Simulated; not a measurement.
# Ba4Zn2P4, PBE: a self-consistent calculation at fixed positions

Program: an electronic-structure code (development build), plane waves with its own PAW datasets. The cell is strained, with displaced atoms. It was generated, and needn't be a real material.

## Input

Lengths are in Å, energies in eV and positions fractional. Keys for the starting density, mixing and convergence are left out.

```yaml
crystal:
  lattice:
    - [-0.135216, -0.07746, 6.186152]
    - [6.512149, -0.05746, -0.143073]
    - [3.267941, 6.324108, -3.244123]
  atoms:
    - { symbol: Ba, position: [0.346307, 0.863292, 0.713129] }
    - { symbol: Ba, position: [0.647631, 0.244166, 0.257788] }
    - { symbol: Ba, position: [0.139081, 0.538898, 0.265741] }
    - { symbol: Ba, position: [0.842598, 0.478365, 0.721683] }
    - { symbol: Zn, position: [0.269192, 0.023859, 0.025332] }
    - { symbol: Zn, position: [0.721254, 0.970193, 0.971123] }
    - { symbol: P, position: [0.099906, 0.090778, 0.214684] }
    - { symbol: P, position: [0.864468, 0.93719, 0.768299] }
    - { symbol: P, position: [0.367712, 0.317681, 0.780295] }
    - { symbol: P, position: [0.548901, 0.679091, 0.178531] }
kpoints:
  mp_grid: { grid: [4, 3, 3], shift: [0.5, 0.5, 0.0] }
magnetization:
  spin_polarized: false
scf:
  occupations: { method: fermi_dirac }
  lower_state_search: "off"
hamiltonian:
  pseudopotentials: { kind: paw }
  xc: pbe
basis:
  ecutwfc: 420
```

## Result

- Free energy: -33465.8637 eV per cell, -3346.5864 eV per atom (its zero depends on the PAW datasets)
- Energy extrapolated to zero smearing: -33465.8608 eV per cell
- Valence electrons: 84
- k-points at the start of the run: 18
- Spin: not polarised

Electrons near each atom are the smooth valence density's integral over a sphere (radii in Å: Ba 1.40, Zn 1.40, P 1.39). The spheres may overlap, only waves up to 11 Å⁻¹ are summed, and the values aren't ionic charges.

| Atom | Electrons |
|---|---|
| Ba 1 | 7.52 |
| Ba 2 | 7.51 |
| Ba 3 | 7.46 |
| Ba 4 | 7.40 |
| Zn 5 | 11.60 |
| Zn 6 | 11.61 |
| P 7 | 4.57 |
| P 8 | 4.64 |
| P 9 | 4.55 |
| P 10 | 4.71 |

Long-wave Fourier components of the smooth valence density, as its integral over the cell times exp(-iG·r), in electrons:

| h k l | d, Å | Re | Im |
|---|---|---|---|
| 0 0 1 | 6.312 | 21.3 | 0.41 |
| 0 1 0 | 5.828 | 15.7 | -1.27 |
| 0 1 1 | 5.740 | 14.5 | 4.83 |
| 1 0 -1 | 5.608 | 0.44 | 0.50 |
| 1 0 0 | 5.495 | -3.68 | -0.86 |
| 1 -1 -1 | 4.583 | 2.61 | 0.95 |
| 1 1 0 | 4.385 | -3.87 | -2.46 |
| 1 -1 -2 | 3.719 | 13.2 | 1.23 |
| 1 -1 0 | 3.698 | -5.69 | -1.79 |
| 1 1 -1 | 3.654 | -8.26 | 4.17 |
| 0 1 -1 | 3.563 | 22.9 | -2.94 |
| 1 1 1 | 3.551 | -2.39 | -4.02 |
| 1 0 -2 | 3.521 | 2.73 | -1.01 |
| 0 1 2 | 3.504 | 22.0 | 2.06 |

This state isn't known to be the ground state.
